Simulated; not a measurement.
# NiMn4S8, a composed functional: a self-consistent calculation at fixed positions

Program: an electronic-structure code (development build), plane waves with its own PAW datasets. The cell is a known structure type with other elements put in, at an estimated volume. It was generated, and needn't be a real material.

## Input

Lengths are in Å, energies in eV and positions fractional. Keys for the starting density, mixing and convergence are left out.

```yaml
crystal:
  lattice:
    - [0.0, 4.83327382, 4.83327382]
    - [4.83327382, 0.0, 4.83327382]
    - [4.83327382, 4.83327382, 0.0]
  atoms:
    - { symbol: Ni, position: [0.0, 0.0, 0.0] }
    - { symbol: Mn, position: [0.60535, 0.60535, 0.60535] }
    - { symbol: Mn, position: [0.18395, 0.60535, 0.60535] }
    - { symbol: Mn, position: [0.60535, 0.60535, 0.18395] }
    - { symbol: Mn, position: [0.60535, 0.18395, 0.60535] }
    - { symbol: S, position: [0.36717, 0.36717, 0.36717] }
    - { symbol: S, position: [0.89849, 0.36717, 0.36717] }
    - { symbol: S, position: [0.36717, 0.36717, 0.89849] }
    - { symbol: S, position: [0.36717, 0.89849, 0.36717] }
    - { symbol: S, position: [0.86705, 0.86705, 0.86705] }
    - { symbol: S, position: [0.39885, 0.86705, 0.86705] }
    - { symbol: S, position: [0.86705, 0.86705, 0.39885] }
    - { symbol: S, position: [0.86705, 0.39885, 0.86705] }
kpoints:
  mp_grid: { grid: [3, 3, 3], shift: [0.0, 0.0, 0.0] }
magnetization:
  spin_polarized: false
scf:
  occupations: { method: fermi_dirac }
  lower_state_search: "off"
hamiltonian:
  pseudopotentials: { kind: paw }
  xc:
    exchange: { pbe: { weight: 1.0, kappa: 0.914, mu: 0.2233 } }
    correlation: lda
basis:
  ecutwfc: 420
```

## Result

- Free energy: -28951.8315 eV per cell, -2227.0640 eV per atom (its zero depends on the PAW datasets)
- Energy extrapolated to zero smearing: -28951.6154 eV per cell
- Valence electrons: 126
- k-points at the start of the run: 4
- Spin: not polarised

Electrons near each atom are the smooth valence density's integral over a sphere (radii in Å: Ni 1.38, Mn 1.40, S 1.32). The spheres may overlap, only waves up to 11 Å⁻¹ are summed, and the values aren't ionic charges.

| Atom | Electrons |
|---|---|
| Ni 1 | 17.87 |
| Mn 2 | 14.60 |
| Mn 3 | 14.60 |
| Mn 4 | 14.60 |
| Mn 5 | 14.60 |
| S 6 | 5.34 |
| S 7 | 5.34 |
| S 8 | 5.34 |
| S 9 | 5.34 |
| S 10 | 5.31 |
| S 11 | 5.31 |
| S 12 | 5.31 |
| S 13 | 5.31 |

Long-wave Fourier components of the smooth valence density, as its integral over the cell times exp(-iG·r), in electrons:

| h k l | d, Å | Re | Im |
|---|---|---|---|
| 0 0 1 | 5.581 | -9.63 | 12.3 |
| 0 1 0 | 5.581 | -9.63 | 12.3 |
| 1 0 0 | 5.581 | -9.63 | 12.3 |
| 1 1 1 | 5.581 | -9.63 | -12.3 |
| 0 1 1 | 4.833 | 25.0 | 0.00 |
| 1 0 1 | 4.833 | 25.0 | 0.00 |
| 1 1 0 | 4.833 | 25.0 | 0.00 |
| 0 1 -1 | 3.418 | 17.3 | 0.00 |
| 1 0 -1 | 3.418 | 17.3 | 0.00 |
| 1 1 2 | 3.418 | 17.3 | 0.00 |
| 1 2 1 | 3.418 | 17.3 | 0.00 |
| 1 -1 0 | 3.418 | 17.3 | 0.00 |
| 2 1 1 | 3.418 | 17.3 | 0.00 |
| 0 1 2 | 2.915 | 23.6 | 14.1 |

This state isn't known to be the ground state.
